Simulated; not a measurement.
# Gd4C4Si3, a composed functional: a self-consistent calculation at fixed positions

Program: an electronic-structure code (development build), plane waves with its own PAW datasets. The cell is a known structure type with other elements put in, at an estimated volume. It was generated, and needn't be a real material.

## Input

Lengths are in Å, energies in eV and positions fractional. Keys for the starting density, mixing and convergence are left out.

```yaml
crystal:
  lattice:
    - [3.798002, 0.0, 0.0]
    - [-0.016071, 3.836609, 0.0]
    - [-1.458769, -0.727071, 12.266764]
  atoms:
    - { symbol: Gd, position: [0.198, 0.9717, 0.34983] }
    - { symbol: Gd, position: [0.802, 0.0283, 0.65017] }
    - { symbol: Gd, position: [0.6124, 0.4354, 0.13729] }
    - { symbol: Gd, position: [0.3876, 0.5646, 0.86271] }
    - { symbol: C, position: [0.123, 0.927, 0.1202] }
    - { symbol: C, position: [0.877, 0.073, 0.8798] }
    - { symbol: C, position: [0.697, 0.464, 0.3317] }
    - { symbol: C, position: [0.303, 0.536, 0.6683] }
    - { symbol: Si, position: [0.0, 0.0, 0.0] }
    - { symbol: Si, position: [0.74, 0.477, 0.455] }
    - { symbol: Si, position: [0.26, 0.523, 0.545] }
kpoints:
  mp_grid: { grid: [5, 5, 2], shift: [0.5, 0.0, 0.0] }
magnetization:
  spin_polarized: false
scf:
  occupations: { method: gaussian, width: 0.0483 }
  lower_state_search: "off"
hamiltonian:
  pseudopotentials: { kind: paw }
  xc: { exchange: rpw86, correlation: none }
basis:
  ecutwfc: 420
```

## Result

- Free energy: -40045.7769 eV per cell, -3640.5252 eV per atom (its zero depends on the PAW datasets)
- Energy extrapolated to zero smearing: -40045.7625 eV per cell
- Valence electrons: 100
- k-points at the start of the run: 26
- Spin: not polarised

Electrons near each atom are the smooth valence density's integral over a sphere (radii in Å: Gd 1.40, C 1.06, Si 1.40). The spheres may overlap, only waves up to 11 Å⁻¹ are summed, and the values aren't ionic charges.

| Atom | Electrons |
|---|---|
| Gd 1 | 15.88 |
| Gd 2 | 15.88 |
| Gd 3 | 15.91 |
| Gd 4 | 15.91 |
| C 5 | 4.04 |
| C 6 | 4.04 |
| C 7 | 4.18 |
| C 8 | 4.18 |
| Si 9 | 5.35 |
| Si 10 | 4.98 |
| Si 11 | 4.98 |

Long-wave Fourier components of the smooth valence density, as its integral over the cell times exp(-iG·r), in electrons:

| h k l | d, Å | Re | Im |
|---|---|---|---|
| 0 0 1 | 12.267 | 0.58 | 0.00 |
| 0 0 2 | 6.133 | -9.75 | 0.00 |
| 0 0 3 | 4.089 | 4.16 | 0.00 |
| 0 1 0 | 3.830 | -0.79 | 0.00 |
| 1 0 0 | 3.771 | -7.01 | 0.00 |
| 1 0 -1 | 3.731 | -7.13 | 0.00 |
| 0 1 -1 | 3.719 | -13.5 | 0.00 |
| 0 1 1 | 3.596 | -20.0 | 0.00 |
| 1 0 1 | 3.491 | -14.0 | 0.00 |
| 1 0 -2 | 3.397 | -22.5 | 0.00 |
| 0 1 -2 | 3.338 | 7.43 | 0.00 |
| 0 1 2 | 3.166 | -10.1 | 0.00 |
| 0 0 4 | 3.067 | -43.1 | 0.00 |
| 1 0 2 | 3.055 | 26.4 | 0.00 |

A later search on this cell and these settings reached a lower state, so the state above isn't the ground state.
